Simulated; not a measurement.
# BaGe2H, PBEsol: a self-consistent calculation at fixed positions

Program: an electronic-structure code (development build), plane waves with its own PAW datasets. The cell is a known structure type with other elements put in, then strained and with its atoms displaced. It was generated, and needn't be a real material.

## Input

Lengths are in Å, energies in eV and positions fractional. Keys for the starting density, mixing and convergence are left out.

```yaml
crystal:
  lattice:
    - [4.443354, -0.011917, -0.00467]
    - [-2.231998, 3.854473, 0.017656]
    - [-0.005427, 0.020558, 5.189372]
  atoms:
    - { symbol: Ba, position: [0.021784, 0.038155, 0.972419] }
    - { symbol: Ge, position: [0.669582, 0.3187, 0.540065] }
    - { symbol: H, position: [0.69693, 0.339264, 0.863123] }
    - { symbol: Ge, position: [0.279641, 0.624619, 0.441531] }
kpoints:
  mp_grid: { grid: [5, 5, 4], shift: [0.0, 0.5, 0.0] }
magnetization:
  spin_polarized: false
scf:
  occupations: { method: gaussian, width: 0.1358 }
  lower_state_search: "off"
hamiltonian:
  pseudopotentials: { kind: paw }
  xc: pbesol
basis:
  ecutwfc: 420
```

## Result

- Free energy: -14386.5000 eV per cell, -3596.6250 eV per atom (its zero depends on the PAW datasets)
- Energy extrapolated to zero smearing: -14386.4917 eV per cell
- Valence electrons: 39
- k-points at the start of the run: 51
- Spin: not polarised

Electrons near each atom are the smooth valence density's integral over a sphere (radii in Å: Ba 1.40, Ge 1.40, H 0.66). The spheres may overlap, only waves up to 11 Å⁻¹ are summed, and the values aren't ionic charges.

| Atom | Electrons |
|---|---|
| Ba 1 | 7.37 |
| Ge 2 | 13.03 |
| H 3 | 0.67 |
| Ge 4 | 12.91 |

Long-wave Fourier components of the smooth valence density, as its integral over the cell times exp(-iG·r), in electrons:

| h k l | d, Å | Re | Im |
|---|---|---|---|
| 0 0 1 | 5.189 | -16.0 | 0.45 |
| 1 -1 0 | 3.857 | -8.25 | 0.20 |
| 0 1 0 | 3.848 | -7.99 | -4.02 |
| 1 0 0 | 3.839 | -2.67 | -1.19 |
| 1 -1 -1 | 3.104 | 8.78 | -0.76 |
| 0 1 1 | 3.103 | 19.1 | 2.78 |
| 1 0 1 | 3.090 | 3.60 | 0.57 |
| 1 -1 1 | 3.087 | 19.2 | 0.91 |
| 1 0 -1 | 3.083 | 15.6 | 0.70 |
| 0 1 -1 | 3.079 | 8.30 | -0.88 |
| 0 0 2 | 2.595 | 16.4 | 3.05 |
| 1 -2 0 | 2.227 | 17.5 | -2.64 |
| 2 -1 0 | 2.222 | 17.1 | 1.92 |
| 1 1 0 | 2.217 | 16.3 | 4.38 |

This state isn't known to be the ground state.
